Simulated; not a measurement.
# Cs2Zr2Cu2Se6, PBE: a self-consistent calculation at fixed positions

Program: an electronic-structure code (development build), plane waves with its own PAW datasets. The cell is a slab in vacuum. It was generated, and needn't be a real material.

## Input

Lengths are in Å, energies in eV and positions fractional. Keys for the starting density, mixing and convergence are left out.

```yaml
crystal:
  lattice:
    - [8.379167, 0.0, 0.0]
    - [0.963771, -3.847565, 0.0]
    - [0.0, 0.0, 23.71884259]
  atoms:
    - { symbol: Cs, position: [0.5135, 0.755672, 0.32179939] }
    - { symbol: Cs, position: [0.488382, 0.306516, 0.54115102] }
    - { symbol: Zr, position: [0.997035, 0.012604, 0.4335167] }
    - { symbol: Zr, position: [0.993945, 0.084552, 0.65634249] }
    - { symbol: Cu, position: [0.06695, 0.472588, 0.32313957] }
    - { symbol: Cu, position: [0.919152, 0.589297, 0.54295405] }
    - { symbol: Se, position: [0.218946, 0.418095, 0.41103883] }
    - { symbol: Se, position: [0.76587, 0.685858, 0.63744259] }
    - { symbol: Se, position: [0.758034, 0.645119, 0.46038196] }
    - { symbol: Se, position: [0.232811, 0.457761, 0.67820061] }
    - { symbol: Se, position: [0.881865, 0.075419, 0.32341198] }
    - { symbol: Se, position: [0.114188, 0.996036, 0.54340052] }
kpoints:
  mp_grid: { grid: [3, 5, 1], shift: [0.0, 0.0, 0.0] }
magnetization:
  spin_polarized: false
scf:
  occupations: { method: fermi_dirac }
hamiltonian:
  pseudopotentials: { kind: paw }
  xc: pbe
basis:
  ecutwfc: 420
efield:
  axis: 3
  dipole_correction: true
```

## Result

- Free energy: -65784.9907 eV per cell, -5482.0826 eV per atom (its zero depends on the PAW datasets)
- Energy extrapolated to zero smearing: -65784.9732 eV per cell
- Valence electrons: 176
- k-points at the start of the run: 8
- Spin: not polarised

Electrons near each atom are the smooth valence density's integral over a sphere (radii in Å: Cs 1.40, Zr 1.40, Cu 1.40, Se 1.40). The spheres may overlap, only waves up to 11 Å⁻¹ are summed, and the values aren't ionic charges.

| Atom | Electrons |
|---|---|
| Cs 1 | 6.69 |
| Cs 2 | 6.69 |
| Zr 3 | 9.79 |
| Zr 4 | 9.70 |
| Cu 5 | 18.39 |
| Cu 6 | 18.52 |
| Se 7 | 15.10 |
| Se 8 | 15.04 |
| Se 9 | 15.06 |
| Se 10 | 14.89 |
| Se 11 | 15.04 |
| Se 12 | 15.07 |

Long-wave Fourier components of the smooth valence density, as its integral over the cell times exp(-iG·r), in electrons:

| h k l | d, Å | Re | Im |
|---|---|---|---|
| 0 0 1 | 23.719 | -125 | -8.41 |
| 0 0 2 | 11.859 | 22.3 | 3.82 |
| 1 0 0 | 8.128 | 68.2 | 2.65 |
| 0 0 3 | 7.906 | 36.9 | 8.63 |
| 1 0 1 | 7.689 | -47.0 | -13.4 |
| 1 0 -1 | 7.689 | -49.7 | 2.15 |
| 1 0 2 | 6.705 | 13.9 | 14.5 |
| 1 0 -2 | 6.705 | 2.51 | 5.91 |
| 0 0 4 | 5.930 | -17.7 | -12.9 |
| 1 0 3 | 5.667 | 0.92 | -1.15 |
| 1 0 -3 | 5.667 | 29.5 | -18.0 |
| 1 0 4 | 4.790 | 2.85 | -12.9 |
| 1 0 -4 | 4.790 | -15.9 | 21.9 |
| 0 0 5 | 4.744 | -29.3 | 4.41 |

This state isn't known to be the ground state.
